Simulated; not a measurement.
# GePt3, a composed functional: a self-consistent calculation at fixed positions

Program: an electronic-structure code (development build), plane waves with its own PAW datasets. The cell is a known structure type with other elements put in, then strained and with its atoms displaced. It was generated, and needn't be a real material.

## Input

Lengths are in Å, energies in eV and positions fractional. Keys for the starting density, mixing and convergence are left out.

```yaml
crystal:
  lattice:
    - [3.888126, -0.026319, -0.012457]
    - [-0.026319, 3.915267, -0.00717]
    - [-0.012457, -0.00717, 3.933326]
  atoms:
    - { symbol: Ge, position: [0.03035, 0.044272, 0.997815] }
    - { symbol: Pt, position: [0.952732, 0.459361, 0.453593] }
    - { symbol: Pt, position: [0.524096, 0.909559, 0.443318] }
    - { symbol: Pt, position: [0.477414, 0.521655, 0.992162] }
kpoints:
  mp_grid: { grid: [3, 3, 3], shift: [0, 0, 0] }
magnetization:
  spin_polarized: false
scf:
  occupations: { method: fermi_dirac }
hamiltonian:
  pseudopotentials: { kind: paw }
  xc: { exchange: pbe, correlation: pbe, exx: { coeff: 0.33 } }
basis:
  ecutwfc: 420
```

## Result

The hybrid ran on the mesh above. Its free energy and density were then corrected to a 5×5×5 mesh, by adding the change that a PBE run showed between the two meshes.

- Free energy: -41862.4911 eV per cell, -10465.6228 eV per atom (its zero depends on the PAW datasets)
- Valence electrons: 68
- k-points at the start of the run: 14
- Spin: not polarised

Electrons near each atom are the smooth valence density's integral over a sphere (radii in Å: Ge 1.40, Pt 1.40). The spheres may overlap, only waves up to 11 Å⁻¹ are summed, and the values aren't ionic charges.

| Atom | Electrons |
|---|---|
| Ge 1 | 13.08 |
| Pt 2 | 17.34 |
| Pt 3 | 17.44 |
| Pt 4 | 17.41 |

Long-wave Fourier components of the smooth valence density, as its integral over the cell times exp(-iG·r), in electrons:

| h k l | d, Å | Re | Im |
|---|---|---|---|
| 0 0 1 | 3.933 | -1.00 | -7.68 |
| 0 1 0 | 3.915 | -4.31 | 2.56 |
| 1 0 0 | 3.888 | -2.83 | 1.91 |
| 0 1 -1 | 2.780 | -0.93 | -3.25 |
| 1 -1 0 | 2.777 | 1.15 | 9.83 |
| 1 0 -1 | 2.774 | -2.36 | -7.76 |
| 0 1 1 | 2.770 | 1.31 | -4.32 |
| 1 0 1 | 2.756 | 0.62 | -7.07 |
| 1 1 0 | 2.740 | 0.50 | -13.3 |
| 1 -1 -1 | 2.271 | 26.9 | -6.47 |
| 1 -1 1 | 2.267 | 30.0 | 3.10 |
| 1 1 -1 | 2.256 | 30.0 | -1.55 |
| 1 1 1 | 2.241 | 25.3 | 8.07 |
| 0 0 2 | 1.967 | 23.2 | 8.26 |

This state isn't known to be the ground state.
